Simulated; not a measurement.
# Ru2Cu2Se10K2, a composed functional: a self-consistent calculation at fixed positions

Program: an electronic-structure code (development build), plane waves with its own PAW datasets. The cell is a known structure type with other elements put in, at an estimated volume. It was generated, and needn't be a real material.

## Input

Lengths are in Å, energies in eV and positions fractional. Keys for the starting density, mixing and convergence are left out.

```yaml
crystal:
  lattice:
    - [6.198687, 0.0, 0.0]
    - [0.0, 7.331498, 0.0]
    - [-1.921784, 0.0, 8.733511]
  atoms:
    - { symbol: Ru, position: [0.5, 0.0, 0.5] }
    - { symbol: Ru, position: [0.5, 0.5, 0.5] }
    - { symbol: Cu, position: [0.1188, 0.25, 0.6075] }
    - { symbol: Cu, position: [0.8812, 0.75, 0.3925] }
    - { symbol: Se, position: [0.72847, 0.25, 0.63669] }
    - { symbol: Se, position: [0.27153, 0.75, 0.36331] }
    - { symbol: Se, position: [0.7201, 0.25, 0.89906] }
    - { symbol: Se, position: [0.2799, 0.75, 0.10094] }
    - { symbol: Se, position: [0.0389, 0.75, 0.66621] }
    - { symbol: Se, position: [0.9611, 0.25, 0.33379] }
    - { symbol: Se, position: [0.31551, 0.98614, 0.71983] }
    - { symbol: Se, position: [0.68449, 0.48614, 0.28017] }
    - { symbol: Se, position: [0.68449, 0.01386, 0.28017] }
    - { symbol: Se, position: [0.31551, 0.51386, 0.71983] }
    - { symbol: K, position: [0.2612, 0.25, 0.0455] }
    - { symbol: K, position: [0.7388, 0.75, 0.9545] }
kpoints:
  mp_grid: { grid: [3, 3, 2], shift: [0.5, 0.0, 0.5] }
magnetization:
  spin_polarized: false
scf:
  occupations: { method: fermi_dirac, width: 0.0483 }
  lower_state_search: "off"
hamiltonian:
  pseudopotentials: { kind: paw }
  xc:
    exchange: { pbe: { weight: 1.0, kappa: 0.764, mu: 0.1925 } }
    correlation: { pbe: { weight: 1.0, beta: 0.0339 } }
basis:
  ecutwfc: 420
```

## Result

- Free energy: -82727.2890 eV per cell, -5170.4556 eV per atom (its zero depends on the PAW datasets)
- Energy extrapolated to zero smearing: -82727.2566 eV per cell
- Valence electrons: 248
- k-points at the start of the run: 6
- Spin: not polarised

Electrons near each atom are the smooth valence density's integral over a sphere (radii in Å: Ru 1.40, Cu 1.40, Se 1.40, K 1.40). The spheres may overlap, only waves up to 11 Å⁻¹ are summed, and the values aren't ionic charges.

| Atom | Electrons |
|---|---|
| Ru 1 | 15.07 |
| Ru 2 | 15.07 |
| Cu 3 | 18.62 |
| Cu 4 | 18.62 |
| Se 5 | 15.16 |
| Se 6 | 15.16 |
| Se 7 | 14.95 |
| Se 8 | 14.95 |
| Se 9 | 15.04 |
| Se 10 | 15.04 |
| Se 11 | 15.06 |
| Se 12 | 15.06 |
| Se 13 | 15.06 |
| Se 14 | 15.06 |
| K 15 | 7.80 |
| K 16 | 7.80 |

Long-wave Fourier components of the smooth valence density, as its integral over the cell times exp(-iG·r), in electrons:

| h k l | d, Å | Re | Im |
|---|---|---|---|
| 0 0 1 | 8.733 | -64.7 | 0.00 |
| 1 0 0 | 6.054 | -7.57 | 0.00 |
| 0 1 1 | 5.615 | 26.6 | 0.00 |
| 0 1 -1 | 5.615 | -26.6 | 0.00 |
| 1 0 -1 | 5.567 | -34.4 | 0.00 |
| 1 1 0 | 4.668 | 27.2 | 0.00 |
| 1 -1 0 | 4.668 | -27.2 | 0.00 |
| 1 0 1 | 4.540 | 22.9 | 0.00 |
| 1 1 -1 | 4.434 | 15.3 | 0.00 |
| 1 -1 -1 | 4.434 | -15.3 | 0.00 |
| 0 0 2 | 4.367 | -14.2 | 0.00 |
| 1 0 -2 | 3.969 | 36.0 | 0.00 |
| 1 1 1 | 3.860 | -4.05 | 0.00 |
| 1 -1 1 | 3.860 | 4.05 | 0.00 |

This state isn't known to be the ground state.
